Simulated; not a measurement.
# Y3Co3Sn3, a composed functional: a self-consistent calculation at fixed positions

Program: an electronic-structure code (development build), plane waves with its own PAW datasets. The cell is a known structure type with other elements put in, then strained and with its atoms displaced. It was generated, and needn't be a real material.

## Input

Lengths are in Å, energies in eV and positions fractional. Keys for the starting density, mixing and convergence are left out.

```yaml
crystal:
  lattice:
    - [7.739145, -0.063953, 0.020795]
    - [-3.924957, 6.710426, 0.102111]
    - [0.01041, 0.065039, 3.700112]
  atoms:
    - { symbol: "Y", position: [0.600761, 0.002333, 0.535936] }
    - { symbol: "Y", position: [0.405516, 0.415728, 0.507266] }
    - { symbol: "Y", position: [0.986458, 0.575983, 0.520251] }
    - { symbol: Co, position: [0.979955, 0.98253, 0.517246] }
    - { symbol: Sn, position: [0.271572, 0.996537, 0.007845] }
    - { symbol: Sn, position: [0.719636, 0.739723, 0.988808] }
    - { symbol: Sn, position: [0.002952, 0.264117, 0.014176] }
    - { symbol: Co, position: [0.330602, 0.657778, 0.007759] }
    - { symbol: Co, position: [0.689255, 0.363647, 0.01154] }
kpoints:
  mp_grid: { grid: [3, 3, 5], shift: [0.5, 0.5, 0.0] }
magnetization:
  spin_polarized: false
scf:
  occupations: { method: fermi_dirac, width: 0.0101 }
  lower_state_search: "off"
hamiltonian:
  pseudopotentials: { kind: paw }
  xc: { exchange: b88, correlation: lyp }
basis:
  ecutwfc: 420
```

## Result

- Free energy: -45111.3698 eV per cell, -5012.3744 eV per atom (its zero depends on the PAW datasets)
- Energy extrapolated to zero smearing: -45111.3684 eV per cell
- Valence electrons: 126
- k-points at the start of the run: 23
- Spin: not polarised

Electrons near each atom are the smooth valence density's integral over a sphere (radii in Å: Y 1.40, Co 1.39, Sn 1.40). The spheres may overlap, only waves up to 11 Å⁻¹ are summed, and the values aren't ionic charges.

| Atom | Electrons |
|---|---|
| Y 1 | 8.93 |
| Y 2 | 8.92 |
| Y 3 | 8.97 |
| Co 4 | 16.57 |
| Sn 5 | 12.31 |
| Sn 6 | 12.45 |
| Sn 7 | 12.39 |
| Co 8 | 16.56 |
| Co 9 | 16.55 |

Long-wave Fourier components of the smooth valence density, as its integral over the cell times exp(-iG·r), in electrons:

| h k l | d, Å | Re | Im |
|---|---|---|---|
| 1 -1 0 | 6.744 | 4.55 | 2.88 |
| 0 1 0 | 6.675 | 0.17 | 2.79 |
| 1 0 0 | 6.647 | 4.60 | 3.61 |
| 1 -2 0 | 3.886 | 22.9 | -7.75 |
| 2 -1 0 | 3.869 | 20.6 | 7.83 |
| 1 1 0 | 3.830 | 20.8 | -9.66 |
| 0 0 1 | 3.698 | 23.5 | 1.78 |
| 2 -2 0 | 3.372 | -0.34 | 4.64 |
| 0 2 0 | 3.337 | 9.28 | 4.85 |
| 2 0 0 | 3.323 | -2.00 | 5.06 |
| 0 1 1 | 3.283 | -19.1 | 2.65 |
| 1 0 1 | 3.263 | -16.5 | -1.09 |
| 1 -1 -1 | 3.260 | -14.6 | -1.17 |
| 1 -1 1 | 3.226 | -15.4 | 1.80 |

This state isn't known to be the ground state.
